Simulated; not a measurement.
# Cs3InF6, a composed functional: a self-consistent calculation at fixed positions

Program: an electronic-structure code (development build), plane waves with its own PAW datasets. The cell is a known structure type with other elements put in, at an estimated volume. It was generated, and needn't be a real material.

## Input

Lengths are in Å, energies in eV and positions fractional. Keys for the starting density, mixing and convergence are left out.

```yaml
crystal:
  lattice:
    - [0.0, 4.743113, 4.743113]
    - [4.743113, 0.0, 4.743113]
    - [4.743113, 4.743113, 0.0]
  atoms:
    - { symbol: Cs, position: [0.75, 0.75, 0.75] }
    - { symbol: Cs, position: [0.25, 0.25, 0.25] }
    - { symbol: Cs, position: [0.0, 0.0, 0.0] }
    - { symbol: In, position: [0.5, 0.5, 0.5] }
    - { symbol: F, position: [0.2965, 0.7035, 0.7035] }
    - { symbol: F, position: [0.7035, 0.2965, 0.7035] }
    - { symbol: F, position: [0.7035, 0.2965, 0.2965] }
    - { symbol: F, position: [0.2965, 0.7035, 0.2965] }
    - { symbol: F, position: [0.7035, 0.7035, 0.2965] }
    - { symbol: F, position: [0.2965, 0.2965, 0.7035] }
kpoints:
  mp_grid: { grid: [2, 2, 2], shift: [0, 0, 0] }
magnetization:
  spin_polarized: false
scf:
  occupations: { method: fermi_dirac }
hamiltonian:
  pseudopotentials: { kind: paw }
  xc:
    exchange: pbe
    correlation: pbe
    exx: { coeff: 0.409, omega: 0.284 }
basis:
  ecutwfc: 420
```

## Result

The hybrid ran on the mesh above. Its free energy and density were then corrected to a 4×4×4 mesh, by adding the change that a PBE run showed between the two meshes.

- Free energy: -27498.4186 eV per cell, -2749.8419 eV per atom (its zero depends on the PAW datasets)
- Valence electrons: 82
- k-points at the start of the run: 3
- Spin: not polarised

Electrons near each atom are the smooth valence density's integral over a sphere (radii in Å: Cs 1.40, In 1.40, F 0.96). The spheres may overlap, only waves up to 11 Å⁻¹ are summed, and the values aren't ionic charges.

| Atom | Electrons |
|---|---|
| Cs 1 | 6.68 |
| Cs 2 | 6.68 |
| Cs 3 | 6.74 |
| In 4 | 12.70 |
| F 5 | 6.83 |
| F 6 | 6.83 |
| F 7 | 6.83 |
| F 8 | 6.83 |
| F 9 | 6.83 |
| F 10 | 6.83 |

Long-wave Fourier components of the smooth valence density, as its integral over the cell times exp(-iG·r), in electrons:

| h k l | d, Å | Re | Im |
|---|---|---|---|
| 0 0 1 | 5.477 | -15.8 | 0.00 |
| 0 1 0 | 5.477 | -15.8 | 0.00 |
| 1 0 0 | 5.477 | -15.8 | 0.00 |
| 1 1 1 | 5.477 | -15.8 | 0.00 |
| 0 1 1 | 4.743 | 19.7 | 0.00 |
| 1 0 1 | 4.743 | 19.7 | 0.00 |
| 1 1 0 | 4.743 | 19.7 | 0.00 |
| 0 1 -1 | 3.354 | 11.3 | 0.00 |
| 1 0 -1 | 3.354 | 11.3 | 0.00 |
| 1 1 2 | 3.354 | 11.3 | 0.00 |
| 1 2 1 | 3.354 | 11.3 | 0.00 |
| 1 -1 0 | 3.354 | 11.3 | 0.00 |
| 2 1 1 | 3.354 | 11.3 | 0.00 |
| 1 1 -1 | 2.860 | -2.41 | 0.00 |

This state isn't known to be the ground state.
